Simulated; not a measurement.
# Se6Gd2K2Au2, a composed functional: a self-consistent calculation at fixed positions

Program: an electronic-structure code (development build), plane waves with its own PAW datasets. The cell is a known structure type with other elements put in, then strained and with its atoms displaced. It was generated, and needn't be a real material.

## Input

Lengths are in Å, energies in eV and positions fractional. Keys for the starting density, mixing and convergence are left out.

```yaml
crystal:
  lattice:
    - [4.188862, 0.076422, -0.027206]
    - [1.967097, -6.97298, -0.004581]
    - [0.068836, 0.013701, -10.436989]
  atoms:
    - { symbol: Se, position: [0.33455, 0.292318, 0.967346] }
    - { symbol: Se, position: [0.689643, 0.698789, 0.455652] }
    - { symbol: Se, position: [0.633448, 0.734794, 0.050646] }
    - { symbol: Se, position: [0.346974, 0.287826, 0.54692] }
    - { symbol: Gd, position: [0.043917, 0.979546, 0.012975] }
    - { symbol: Gd, position: [0.018232, 0.983533, 0.481678] }
    - { symbol: K, position: [0.769883, 0.529987, 0.757641] }
    - { symbol: K, position: [0.292541, 0.497877, 0.24306] }
    - { symbol: Se, position: [0.089234, 0.832972, 0.750695] }
    - { symbol: Se, position: [0.901894, 0.180112, 0.279383] }
    - { symbol: Au, position: [0.520698, 0.045772, 0.704687] }
    - { symbol: Au, position: [0.493195, 0.942805, 0.24772] }
kpoints:
  mp_grid: { grid: [5, 3, 2], shift: [0.5, 0.5, 0.5] }
magnetization:
  spin_polarized: false
scf:
  occupations: { method: fermi_dirac, width: 0.0116 }
  lower_state_search: "off"
hamiltonian:
  pseudopotentials: { kind: paw }
  xc: { exchange: { rpbe: 0.67, slater: 0.33 }, correlation: pbe }
basis:
  ecutwfc: 420
```

## Result

- Free energy: -80193.0411 eV per cell, -6682.7534 eV per atom (its zero depends on the PAW datasets)
- Energy extrapolated to zero smearing: -80193.0091 eV per cell
- Valence electrons: 188
- k-points at the start of the run: 15
- Spin: not polarised

Electrons near each atom are the smooth valence density's integral over a sphere (radii in Å: Se 1.40, Gd 1.40, K 1.40, Au 1.40). The spheres may overlap, only waves up to 11 Å⁻¹ are summed, and the values aren't ionic charges.

| Atom | Electrons |
|---|---|
| Se 1 | 14.86 |
| Se 2 | 14.95 |
| Se 3 | 15.13 |
| Se 4 | 15.02 |
| Gd 5 | 15.85 |
| Gd 6 | 15.95 |
| K 7 | 7.87 |
| K 8 | 7.88 |
| Se 9 | 15.09 |
| Se 10 | 15.10 |
| Au 11 | 17.90 |
| Au 12 | 17.87 |

Long-wave Fourier components of the smooth valence density, as its integral over the cell times exp(-iG·r), in electrons:

| h k l | d, Å | Re | Im |
|---|---|---|---|
| 0 0 1 | 10.436 | -6.61 | -5.24 |
| 0 1 0 | 7.008 | 48.9 | 5.73 |
| 0 1 -1 | 5.824 | -2.56 | 6.46 |
| 0 1 1 | 5.812 | -4.29 | 2.43 |
| 0 0 2 | 5.218 | 5.53 | -5.99 |
| 0 1 -2 | 4.190 | -9.91 | 4.98 |
| 0 1 2 | 4.181 | -7.81 | -7.36 |
| 1 0 0 | 4.052 | -10.1 | -3.15 |
| 1 1 0 | 3.972 | -14.4 | -0.98 |
| 1 0 1 | 3.794 | 8.88 | -5.25 |
| 1 0 -1 | 3.760 | -11.7 | -8.59 |
| 1 1 1 | 3.727 | -19.0 | -7.10 |
| 1 1 -1 | 3.698 | 22.4 | 0.37 |
| 0 2 0 | 3.504 | -0.82 | 8.22 |

This state isn't known to be the ground state.
